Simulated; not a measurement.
# Hf2Br8, r2SCAN with spin-orbit coupling: a self-consistent calculation at fixed positions

Program: an electronic-structure code (development build), plane waves with its own PAW datasets. The cell is a known structure type with other elements put in, at an estimated volume. It was generated, and needn't be a real material.

## Input

Lengths are in Å, energies in eV and positions fractional. Keys for the starting density, mixing and convergence are left out.

```yaml
crystal:
  lattice:
    - [6.735957, 0.0, 0.0]
    - [0.0, 7.853825, 0.0]
    - [-2.154441, 0.0, 6.23925]
  atoms:
    - { symbol: Hf, position: [0.5, 0.33737, 0.25] }
    - { symbol: Hf, position: [0.5, 0.66263, 0.75] }
    - { symbol: Br, position: [0.2742, 0.6063, 0.0029] }
    - { symbol: Br, position: [0.7258, 0.6063, 0.4971] }
    - { symbol: Br, position: [0.7258, 0.3937, 0.9971] }
    - { symbol: Br, position: [0.2742, 0.3937, 0.5029] }
    - { symbol: Br, position: [0.2443, 0.1375, 0.0233] }
    - { symbol: Br, position: [0.7557, 0.1375, 0.4767] }
    - { symbol: Br, position: [0.7557, 0.8625, 0.9767] }
    - { symbol: Br, position: [0.2443, 0.8625, 0.5233] }
kpoints:
  mp_grid: { grid: [3, 3, 3], shift: [0.0, 0.0, 0.5] }
magnetization:
  noncollinear: true
  spin_orbit: true
scf:
  occupations: { method: fermi_dirac }
hamiltonian:
  pseudopotentials: { kind: paw_fr }
  xc: r2scan
basis:
  ecutwfc: 500
```

## Result

- Free energy: -53746.4142 eV per cell, -5374.6414 eV per atom (its zero depends on the PAW datasets)
- Energy extrapolated to zero smearing: -53746.4142 eV per cell
- Valence electrons: 108
- k-points at the start of the run: 10
- Spin: spinor wavefunctions, with every site's spin moment under 0.01 μB

Electrons near each atom are the smooth valence density's integral over a sphere (radii in Å: Hf 1.40, Br 1.40). The spheres may overlap, only waves up to 11 Å⁻¹ are summed, and the values aren't ionic charges.

| Atom | Electrons |
|---|---|
| Hf 1 | 23.89 |
| Hf 2 | 23.89 |
| Br 3 | 6.16 |
| Br 4 | 6.16 |
| Br 5 | 6.16 |
| Br 6 | 6.16 |
| Br 7 | 6.15 |
| Br 8 | 6.15 |
| Br 9 | 6.15 |
| Br 10 | 6.15 |

Long-wave Fourier components of the smooth valence density, as the integral over the cell of the density times exp(-iG·r), in electrons:

| h k l | d, Å | Re | Im |
|---|---|---|---|
| 0 1 0 | 7.854 | -28.3 | 0.00 |
| 1 0 0 | 6.367 | -49.0 | 0.00 |
| 1 1 0 | 4.946 | 25.4 | 0.00 |
| 1 -1 0 | 4.946 | 25.4 | 0.00 |
| 0 1 1 | 4.885 | -38.8 | 0.00 |
| 0 1 -1 | 4.885 | 38.8 | 0.00 |
| 1 1 -1 | 4.466 | -38.4 | 0.00 |
| 1 -1 -1 | 4.466 | 38.4 | 0.00 |
| 0 2 0 | 3.927 | -17.1 | 0.00 |
| 1 1 1 | 3.471 | 29.7 | 0.00 |
| 1 -1 1 | 3.471 | -29.7 | 0.00 |
| 1 2 0 | 3.342 | 16.2 | 0.00 |
| 1 -2 0 | 3.342 | 16.2 | 0.00 |
| 0 2 1 | 3.323 | 30.4 | 0.00 |

This state isn't known to be the ground state.
